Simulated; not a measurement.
# Zr2Si2La, PBE: a self-consistent calculation at fixed positions

Program: an electronic-structure code (development build), plane waves with its own PAW datasets. The cell is a known structure type with other elements put in, then strained and with its atoms displaced. It was generated, and needn't be a real material.

## Input

Lengths are in Å, energies in eV and positions fractional. Keys for the starting density, mixing and convergence are left out.

```yaml
crystal:
  lattice:
    - [-0.022866, 4.306763, 0.018721]
    - [4.317076, -0.022866, 0.009538]
    - [2.13568, 2.119524, -5.081153]
  atoms:
    - { symbol: Zr, position: [0.750253, 0.236199, 0.50275] }
    - { symbol: Zr, position: [0.251054, 0.747267, 0.520658] }
    - { symbol: Si, position: [0.368478, 0.373482, 0.251761] }
    - { symbol: Si, position: [0.628505, 0.642393, 0.742469] }
    - { symbol: La, position: [0.021278, 0.984019, 0.995868] }
kpoints:
  mp_grid: { grid: [5, 5, 4], shift: [0.5, 0.0, 0.5] }
magnetization:
  spin_polarized: false
scf:
  occupations: { method: gaussian, width: 0.1723 }
  lower_state_search: "off"
hamiltonian:
  pseudopotentials: { kind: paw }
  xc: pbe
basis:
  ecutwfc: 420
```

## Result

- Free energy: -15889.6334 eV per cell, -3177.9267 eV per atom (its zero depends on the PAW datasets)
- Energy extrapolated to zero smearing: -15889.5995 eV per cell
- Valence electrons: 43
- k-points at the start of the run: 50
- Spin: not polarised

Electrons near each atom are the smooth valence density's integral over a sphere (radii in Å: Zr 1.40, Si 1.40, La 1.40). The spheres may overlap, only waves up to 11 Å⁻¹ are summed, and the values aren't ionic charges.

| Atom | Electrons |
|---|---|
| Zr 1 | 10.61 |
| Zr 2 | 10.62 |
| Si 3 | 3.82 |
| Si 4 | 4.03 |
| La 5 | 8.33 |

Long-wave Fourier components of the smooth valence density, as its integral over the cell times exp(-iG·r), in electrons:

| h k l | d, Å | Re | Im |
|---|---|---|---|
| 0 0 1 | 5.095 | -11.1 | 1.55 |
| 0 1 0 | 3.981 | 3.80 | 0.78 |
| 1 0 0 | 3.979 | 3.09 | -0.82 |
| 0 1 1 | 3.969 | 1.48 | 0.88 |
| 1 0 1 | 3.954 | 3.96 | -0.81 |
| 1 -1 0 | 3.065 | -5.78 | -0.12 |
| 1 1 1 | 3.033 | -5.63 | 0.23 |
| 1 0 -1 | 2.678 | 3.93 | -0.52 |
| 0 1 -1 | 2.675 | 4.71 | 0.16 |
| 0 1 2 | 2.664 | 5.85 | 0.29 |
| 1 0 2 | 2.656 | 3.21 | -0.02 |
| 1 -1 -1 | 2.630 | 13.0 | -0.64 |
| 1 -1 1 | 2.623 | 12.8 | -1.93 |
| 1 1 0 | 2.617 | 12.8 | 0.37 |

This state isn't known to be the ground state.
